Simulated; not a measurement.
# Te6Cr2Ge2, PBE: a self-consistent calculation at fixed positions

Program: an electronic-structure code (development build), plane waves with its own PAW datasets. The cell is strained, with displaced atoms. It was generated, and needn't be a real material.

## Input

Lengths are in Å, energies in eV and positions fractional. Keys for the starting density, mixing and convergence are left out.

```yaml
crystal:
  lattice:
    - [6.781046, -0.013969, 0.105619]
    - [-3.40262, 5.812572, -0.037552]
    - [-3.288849, 1.959813, 6.921133]
  atoms:
    - { symbol: Te, position: [0.924222, 0.747623, 0.772294] }
    - { symbol: Te, position: [0.300987, 0.465385, 0.788034] }
    - { symbol: Te, position: [0.542883, 0.063231, 0.813637] }
    - { symbol: Te, position: [0.098915, 0.339714, 0.261961] }
    - { symbol: Te, position: [0.728037, 0.536477, 0.276233] }
    - { symbol: Te, position: [0.474051, 0.925403, 0.234322] }
    - { symbol: Cr, position: [0.328967, 0.713543, 0.977955] }
    - { symbol: Cr, position: [0.652516, 0.356243, 0.97293] }
    - { symbol: Ge, position: [0.084934, 0.959449, 0.176318] }
    - { symbol: Ge, position: [0.964405, 0.065388, 0.855732] }
kpoints:
  mp_grid: { grid: [3, 3, 3], shift: [0.5, 0.5, 0.0] }
magnetization:
  spin_polarized: false
scf:
  occupations: { method: cold, width: 0.0499 }
  lower_state_search: "off"
hamiltonian:
  pseudopotentials: { kind: paw }
  xc: pbe
basis:
  ecutwfc: 420
```

## Result

- Free energy: -57221.5465 eV per cell, -5722.1547 eV per atom (its zero depends on the PAW datasets)
- Energy extrapolated to zero smearing: -57221.5493 eV per cell
- Valence electrons: 152
- k-points at the start of the run: 14
- Spin: not polarised

Electrons near each atom are the smooth valence density's integral over a sphere (radii in Å: Te 1.40, Cr 1.40, Ge 1.40). The spheres may overlap, only waves up to 11 Å⁻¹ are summed, and the values aren't ionic charges.

| Atom | Electrons |
|---|---|
| Te 1 | 14.28 |
| Te 2 | 14.25 |
| Te 3 | 14.44 |
| Te 4 | 13.99 |
| Te 5 | 14.01 |
| Te 6 | 14.18 |
| Cr 7 | 13.80 |
| Cr 8 | 13.46 |
| Ge 9 | 13.04 |
| Ge 10 | 13.37 |

Long-wave Fourier components of the smooth valence density, as the integral over the cell of the density times exp(-iG·r), in electrons:

| h k l | d, Å | Re | Im |
|---|---|---|---|
| 0 0 1 | 6.966 | 47.9 | 1.18 |
| 1 0 0 | 5.670 | 0.25 | -3.99 |
| 1 -1 -1 | 5.612 | -2.07 | -6.79 |
| 0 1 0 | 5.586 | 3.53 | 3.60 |
| 1 -1 0 | 5.168 | -1.68 | -2.29 |
| 0 1 1 | 5.086 | 6.09 | 3.78 |
| 1 0 -1 | 5.038 | -4.76 | -2.27 |
| 1 0 1 | 3.953 | -7.66 | -5.82 |
| 0 1 -1 | 3.873 | 7.42 | -1.78 |
| 1 -1 -2 | 3.856 | -4.29 | -0.77 |
| 0 0 2 | 3.483 | -46.5 | 26.3 |
| 1 -1 1 | 3.443 | -10.8 | 3.33 |
| 0 1 2 | 3.401 | 0.58 | -7.08 |
| 2 -1 -1 | 3.389 | 19.6 | -2.55 |

This state isn't known to be the ground state. Spin polarisation was switched off, and a magnetic state may lie much lower.
